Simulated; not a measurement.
# I8Zr4, PBE: a self-consistent calculation at fixed positions

Program: an electronic-structure code (development build), plane waves with its own PAW datasets. The cell is strained, with displaced atoms. It was generated, and needn't be a real material.

## Input

Lengths are in Å, energies in eV and positions fractional. Keys for the starting density, mixing and convergence are left out.

```yaml
crystal:
  lattice:
    - [7.020684, 0.003894, -0.034956]
    - [0.002136, 3.810126, -0.021081]
    - [-1.592462, -0.084601, 15.117658]
  atoms:
    - { symbol: I, position: [0.063674, 0.245789, 0.88956] }
    - { symbol: I, position: [0.941101, 0.760052, 0.107316] }
    - { symbol: I, position: [0.455527, 0.257378, 0.146896] }
    - { symbol: I, position: [0.543554, 0.739167, 0.855375] }
    - { symbol: Zr, position: [0.693639, 0.235938, 0.000351] }
    - { symbol: Zr, position: [0.309821, 0.753763, 0.002328] }
    - { symbol: Zr, position: [0.195181, 0.253014, 0.502557] }
    - { symbol: Zr, position: [0.81093, 0.758307, 0.496003] }
    - { symbol: I, position: [0.602098, 0.271679, 0.608964] }
    - { symbol: I, position: [0.391836, 0.74855, 0.388653] }
    - { symbol: I, position: [0.88577, 0.244335, 0.349923] }
    - { symbol: I, position: [0.11396, 0.735988, 0.650246] }
kpoints:
  mp_grid: { grid: [3, 5, 2], shift: [0.0, 0.0, 0.0] }
magnetization:
  spin_polarized: false
scf:
  occupations: { method: fermi_dirac }
  lower_state_search: "off"
hamiltonian:
  pseudopotentials: { kind: paw }
  xc: pbe
basis:
  ecutwfc: 420
```

## Result

- Free energy: -76849.0604 eV per cell, -6404.0884 eV per atom (its zero depends on the PAW datasets)
- Energy extrapolated to zero smearing: -76849.0201 eV per cell
- Valence electrons: 184
- k-points at the start of the run: 16
- Spin: not polarised

Electrons near each atom are the smooth valence density's integral over a sphere (radii in Å: I 1.40, Zr 1.40). The spheres may overlap, only waves up to 11 Å⁻¹ are summed, and the values aren't ionic charges.

| Atom | Electrons |
|---|---|
| I 1 | 15.14 |
| I 2 | 15.15 |
| I 3 | 15.14 |
| I 4 | 15.13 |
| Zr 5 | 9.96 |
| Zr 6 | 9.95 |
| Zr 7 | 9.90 |
| Zr 8 | 9.90 |
| I 9 | 15.13 |
| I 10 | 15.13 |
| I 11 | 15.12 |
| I 12 | 15.12 |

Long-wave Fourier components of the smooth valence density, as the integral over the cell of the density times exp(-iG·r), in electrons:

| h k l | d, Å | Re | Im |
|---|---|---|---|
| 0 0 1 | 15.109 | 0.90 | -0.37 |
| 0 0 2 | 7.554 | 36.3 | 0.17 |
| 1 0 0 | 6.978 | -2.17 | -1.01 |
| 1 0 -1 | 6.618 | -10.7 | 0.03 |
| 1 0 1 | 6.086 | -0.39 | 0.37 |
| 1 0 -2 | 5.432 | -0.02 | 0.11 |
| 0 0 3 | 5.036 | 1.45 | -0.27 |
| 1 0 2 | 4.867 | 2.89 | 0.63 |
| 1 0 -3 | 4.315 | 10.7 | 1.65 |
| 1 0 3 | 3.886 | 6.36 | -1.09 |
| 0 1 0 | 3.810 | -1.58 | 0.05 |
| 0 0 4 | 3.777 | -54.8 | -1.12 |
| 0 1 -1 | 3.704 | 9.70 | 2.97 |
| 0 1 1 | 3.685 | -5.12 | -2.24 |

This state isn't known to be the ground state.
